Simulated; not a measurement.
# Ni2Si2Tm, PBE with spin-orbit coupling: a self-consistent calculation at fixed positions

Program: an electronic-structure code (development build), plane waves with its own PAW datasets. The cell is strained, with displaced atoms. It was generated, and needn't be a real material.

## Input

Lengths are in Å, energies in eV and positions fractional. Keys for the starting density, mixing and convergence are left out.

```yaml
crystal:
  lattice:
    - [-0.030177, 3.897829, 0.046717]
    - [3.857081, -0.030177, 0.043425]
    - [1.860663, 1.877035, -4.795159]
  atoms:
    - { symbol: Ni, position: [0.787327, 0.237175, 0.514741], spin: 2, spin_axis: [0.33983, 0.34282, -0.87578] }
    - { symbol: Ni, position: [0.250342, 0.733401, 0.497694], spin: -2, spin_axis: [0.33983, 0.34282, -0.87578] }
    - { symbol: Si, position: [0.370338, 0.398288, 0.292943] }
    - { symbol: Si, position: [0.57596, 0.648994, 0.731067] }
    - { symbol: Tm, position: [0.95315, 0.95678, 0.032023], spin: 2, spin_axis: [0.33983, 0.34282, -0.87578] }
kpoints:
  mp_grid: { grid: [5, 5, 4], shift: [0.0, 0.0, 0.0] }
magnetization:
  noncollinear: true
  spin_orbit: true
scf:
  occupations: { method: methfessel_paxton, width: 0.1929 }
hamiltonian:
  pseudopotentials: { kind: paw_fr }
  xc: pbe
basis:
  ecutwfc: 420
```

## Result

- Free energy: -25880.8013 eV per cell, -5176.1603 eV per atom (its zero depends on the PAW datasets)
- Energy extrapolated to zero smearing: -25880.8027 eV per cell
- Valence electrons: 67
- k-points at the start of the run: 100
- Spin: spinor wavefunctions
- Total spin moment of the cell: about (0.5, 0.1, -0.5) μB

Electrons near each atom are the smooth valence density's integral over a sphere (radii in Å: Ni 1.38, Si 1.40, Tm 1.40). The spheres may overlap, only waves up to 11 Å⁻¹ are summed, and the values aren't ionic charges. The spin moments are the program's own, under a smooth weight round each atom that overlaps its neighbours', so an atom can show some of a neighbour's spin and they needn't add up to the total.

| Atom | Electrons | Spin moment (x, y, z), μB |
|---|---|---|
| Ni 1 | 18.27 | 0.00, 0.00, 0.00 |
| Ni 2 | 18.47 | 0.00, 0.00, 0.00 |
| Si 3 | 4.32 | 0.00, 0.00, 0.00 |
| Si 4 | 3.97 | 0.00, 0.00, 0.00 |
| Tm 5 | 20.90 | 0.51, 0.13, -0.50 |

Long-wave Fourier components of the smooth valence density, as the integral over the cell of the density times exp(-iG·r), in electrons:

| h k l | d, Å | Re | Im |
|---|---|---|---|
| 0 0 1 | 4.838 | -14.0 | -2.57 |
| 1 0 0 | 3.645 | 17.3 | 4.19 |
| 0 1 0 | 3.610 | 14.0 | 5.00 |
| 1 0 1 | 3.585 | 10.8 | 2.28 |
| 0 1 1 | 3.555 | 17.3 | 1.75 |
| 1 -1 0 | 2.763 | -8.97 | 6.42 |
| 1 1 1 | 2.719 | -10.2 | 6.83 |
| 1 0 -1 | 2.514 | 11.6 | 7.02 |
| 0 1 -1 | 2.502 | 12.3 | 6.12 |
| 1 0 2 | 2.456 | 19.9 | -2.50 |
| 0 1 2 | 2.447 | 11.6 | -2.14 |
| 0 0 2 | 2.419 | 35.5 | -7.05 |
| 1 1 0 | 2.404 | 35.3 | 6.62 |
| 1 -1 -1 | 2.400 | 36.7 | -1.20 |

This state isn't known to be the ground state. An open f shell has many self-consistent states, and a run often ends in a higher one.
